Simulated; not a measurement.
# Pt3Se4Cs2, a composed functional: a self-consistent calculation at fixed positions

Program: an electronic-structure code (development build), plane waves with its own PAW datasets. The cell is a known structure type with other elements put in, then strained and with its atoms displaced. It was generated, and needn't be a real material.

## Input

Lengths are in Å, energies in eV and positions fractional. Keys for the starting density, mixing and convergence are left out.

```yaml
crystal:
  lattice:
    - [-5.609412, -0.027752, 3.333911]
    - [5.584273, 0.019362, 3.291187]
    - [0.016931, 7.132944, 3.30362]
  atoms:
    - { symbol: Pt, position: [0.030856, 0.028956, 0.989817] }
    - { symbol: Se, position: [0.731336, 0.035908, 0.233797] }
    - { symbol: Se, position: [0.281035, 0.994362, 0.780634] }
    - { symbol: Se, position: [0.957422, 0.26768, 0.742296] }
    - { symbol: Se, position: [0.05526, 0.706094, 0.248673] }
    - { symbol: Pt, position: [0.005984, 0.547777, 0.987608] }
    - { symbol: Pt, position: [0.507916, 0.009389, 0.005434] }
    - { symbol: Cs, position: [0.687898, 0.705946, 0.641477] }
    - { symbol: Cs, position: [0.312796, 0.333296, 0.31969] }
kpoints:
  mp_grid: { grid: [2, 2, 2], shift: [0, 0, 0] }
magnetization:
  spin_polarized: false
scf:
  occupations: { method: fermi_dirac, width: 0.0143 }
hamiltonian:
  pseudopotentials: { kind: paw }
  xc:
    exchange: pbe
    correlation: pbe
    exx: [{ coeff: 0.353, omega: 0.411 }, { coeff: 0.102 }]
basis:
  ecutwfc: 420
```

## Result

The hybrid ran on the mesh above. Its free energy and density were then corrected to a 4×4×3 mesh, by adding the change that a PBE run showed between the two meshes.

- Free energy: -70819.5852 eV per cell, -7868.8428 eV per atom (its zero depends on the PAW datasets)
- Valence electrons: 136
- k-points at the start of the run: 8
- Spin: not polarised

Electrons near each atom are the smooth valence density's integral over a sphere (radii in Å: Pt 1.40, Se 1.40, Cs 1.40). The spheres may overlap, only waves up to 11 Å⁻¹ are summed, and the values aren't ionic charges.

| Atom | Electrons |
|---|---|
| Pt 1 | 17.27 |
| Se 2 | 15.11 |
| Se 3 | 15.46 |
| Se 4 | 15.00 |
| Se 5 | 15.04 |
| Pt 6 | 16.86 |
| Pt 7 | 16.95 |
| Cs 8 | 6.69 |
| Cs 9 | 6.70 |

Long-wave Fourier components of the smooth valence density, as its integral over the cell times exp(-iG·r), in electrons:

| h k l | d, Å | Re | Im |
|---|---|---|---|
| 0 0 1 | 7.137 | 45.3 | 0.57 |
| 1 -1 0 | 5.597 | -24.0 | -1.52 |
| 1 0 0 | 5.322 | 32.5 | -3.58 |
| 1 0 1 | 5.298 | 25.6 | -3.03 |
| 0 1 1 | 5.283 | 36.1 | 3.09 |
| 0 1 0 | 5.276 | 33.0 | -1.66 |
| 1 -1 -1 | 4.422 | -22.2 | -10.5 |
| 1 -1 1 | 4.386 | -17.2 | -2.55 |
| 1 0 -1 | 3.670 | 2.81 | -6.22 |
| 0 1 2 | 3.652 | 0.95 | 5.49 |
| 1 0 2 | 3.647 | 8.21 | 2.32 |
| 0 1 -1 | 3.644 | 3.98 | -2.25 |
| 0 0 2 | 3.568 | -13.1 | 2.60 |
| 1 1 1 | 3.312 | 40.1 | -1.31 |

This state isn't known to be the ground state.
